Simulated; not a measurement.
# NaZn4As3, r2SCAN: a self-consistent calculation at fixed positions

Program: an electronic-structure code (development build), plane waves with its own PAW datasets. The cell is strained, with displaced atoms. It was generated, and needn't be a real material.

## Input

Lengths are in Å, energies in eV and positions fractional. Keys for the starting density, mixing and convergence are left out.

```yaml
crystal:
  lattice:
    - [2.019235, 3.526657, -0.032688]
    - [-2.066515, 3.553954, 0.008117]
    - [-0.091438, -2.397472, 10.379651]
  atoms:
    - { symbol: Na, position: [0.478897, 0.518048, 0.508735] }
    - { symbol: Zn, position: [0.137343, 0.057147, 0.274709] }
    - { symbol: Zn, position: [0.944154, 0.926959, 0.726277] }
    - { symbol: Zn, position: [0.337808, 0.266083, 0.89919] }
    - { symbol: Zn, position: [0.656533, 0.707924, 0.094005] }
    - { symbol: As, position: [0.161043, 0.219488, 0.682359] }
    - { symbol: As, position: [0.7693, 0.769984, 0.315199] }
    - { symbol: As, position: [0.020705, 0.005998, 0.978206] }
kpoints:
  mp_grid: { grid: [5, 5, 2], shift: [0.5, 0.0, 0.0] }
magnetization:
  spin_polarized: false
scf:
  occupations: { method: fermi_dirac }
  lower_state_search: "off"
hamiltonian:
  pseudopotentials: { kind: paw }
  xc: r2scan
basis:
  ecutwfc: 500
```

## Result

- Free energy: -29385.7303 eV per cell, -3673.2163 eV per atom (its zero depends on the PAW datasets)
- Energy extrapolated to zero smearing: -29385.7295 eV per cell
- Valence electrons: 102
- k-points at the start of the run: 26
- Spin: not polarised

Electrons near each atom are the smooth valence density's integral over a sphere (radii in Å: Na 1.40, Zn 1.40, As 1.40). The spheres may overlap, only waves up to 11 Å⁻¹ are summed, and the values aren't ionic charges.

| Atom | Electrons |
|---|---|
| Na 1 | 8.29 |
| Zn 2 | 11.46 |
| Zn 3 | 11.82 |
| Zn 4 | 11.54 |
| Zn 5 | 11.38 |
| As 6 | 14.73 |
| As 7 | 14.45 |
| As 8 | 14.39 |

Long-wave Fourier components of the smooth valence density, as its integral over the cell times exp(-iG·r), in electrons:

| h k l | d, Å | Re | Im |
|---|---|---|---|
| 0 0 1 | 10.370 | 9.31 | 2.79 |
| 0 0 2 | 5.185 | -10.0 | 2.75 |
| 0 1 0 | 3.542 | 21.1 | 1.00 |
| 1 1 -1 | 3.520 | 11.6 | -7.35 |
| 1 0 0 | 3.487 | 15.9 | -4.75 |
| 0 1 -1 | 3.459 | -11.8 | -3.41 |
| 0 0 3 | 3.457 | 27.4 | 5.69 |
| 1 0 -1 | 3.447 | -13.0 | -8.16 |
| 1 1 0 | 3.446 | -4.76 | -9.87 |
| 0 1 1 | 3.254 | 33.2 | 0.97 |
| 1 1 -2 | 3.231 | 29.8 | 4.10 |
| 1 0 1 | 3.180 | 21.4 | 7.14 |
| 1 0 -2 | 3.090 | -19.9 | 0.72 |
| 0 1 -2 | 3.071 | -17.8 | -4.50 |

This state isn't known to be the ground state.
